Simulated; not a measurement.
# V2O4, a composed functional: a self-consistent calculation at fixed positions

Program: an electronic-structure code (development build), plane waves with its own PAW datasets. The cell is a known structure type with other elements put in, at an estimated volume. It was generated, and needn't be a real material.

## Input

Lengths are in Å, energies in eV and positions fractional. Keys for the starting density, mixing and convergence are left out.

```yaml
crystal:
  lattice:
    - [4.564091, 0.0, 0.0]
    - [0.0, 4.564091, 0.0]
    - [0.0, 0.0, 3.146396]
  atoms:
    - { symbol: V, position: [0.0, 0.0, 0.0], spin: 2.0 }
    - { symbol: V, position: [0.5, 0.5, 0.5], spin: 2.0 }
    - { symbol: O, position: [0.31, 0.31, 0.0] }
    - { symbol: O, position: [0.19, 0.81, 0.5] }
    - { symbol: O, position: [0.69, 0.69, 0.0] }
    - { symbol: O, position: [0.81, 0.19, 0.5] }
kpoints:
  mp_grid: { grid: [4, 4, 6], shift: [0, 0, 0] }
magnetization:
  spin_polarized: true
scf:
  occupations: { method: gaussian, width: 0.1555 }
hamiltonian:
  pseudopotentials: { kind: paw }
  xc:
    exchange: hjs_pbesol
    correlation: pbesol
    exx: { coeff: 0.177, omega: 0.295 }
basis:
  ecutwfc: 420
```

## Result

- Free energy: -8031.7843 eV per cell, -1338.6307 eV per atom (its zero depends on the PAW datasets)
- Energy extrapolated to zero smearing: -8031.7843 eV per cell
- Valence electrons: 50
- k-points at the start of the run: 24
- Spin: collinear
- Total spin moment of the cell: about 2.0 μB

Electrons near each atom are the smooth valence density's integral over a sphere (radii in Å: V 1.40, O 0.95). The spheres may overlap, only waves up to 11 Å⁻¹ are summed, and the values aren't ionic charges. The spin moments are the program's own, from other spheres that don't overlap.

| Atom | Electrons | Spin moment, μB |
|---|---|---|
| V 1 | 12.67 | 0.90 |
| V 2 | 12.67 | 0.90 |
| O 3 | 5.69 | -0.06 |
| O 4 | 5.69 | -0.06 |
| O 5 | 5.69 | -0.06 |
| O 6 | 5.69 | -0.06 |

Long-wave Fourier components of the smooth valence density, as its integral over the cell times exp(-iG·r), in electrons:

| h k l | d, Å | Re | Im |
|---|---|---|---|
| 1 1 0 | 3.227 | 19.5 | 0.00 |
| 1 -1 0 | 3.227 | 19.5 | 0.00 |
| 0 1 1 | 2.591 | 8.53 | 0.00 |
| 0 1 -1 | 2.591 | 8.53 | 0.00 |
| 1 0 1 | 2.591 | 8.53 | 0.00 |
| 1 0 -1 | 2.591 | 8.53 | 0.00 |
| 0 2 0 | 2.282 | 2.70 | 0.00 |
| 2 0 0 | 2.282 | 2.70 | 0.00 |
| 1 1 1 | 2.253 | -12.0 | 0.00 |
| 1 1 -1 | 2.253 | -12.0 | 0.00 |
| 1 -1 1 | 2.253 | 12.0 | 0.00 |
| 1 -1 -1 | 2.253 | 12.0 | 0.00 |
| 1 2 0 | 2.041 | 8.02 | 0.00 |
| 1 -2 0 | 2.041 | -8.02 | 0.00 |

This state isn't known to be the ground state.
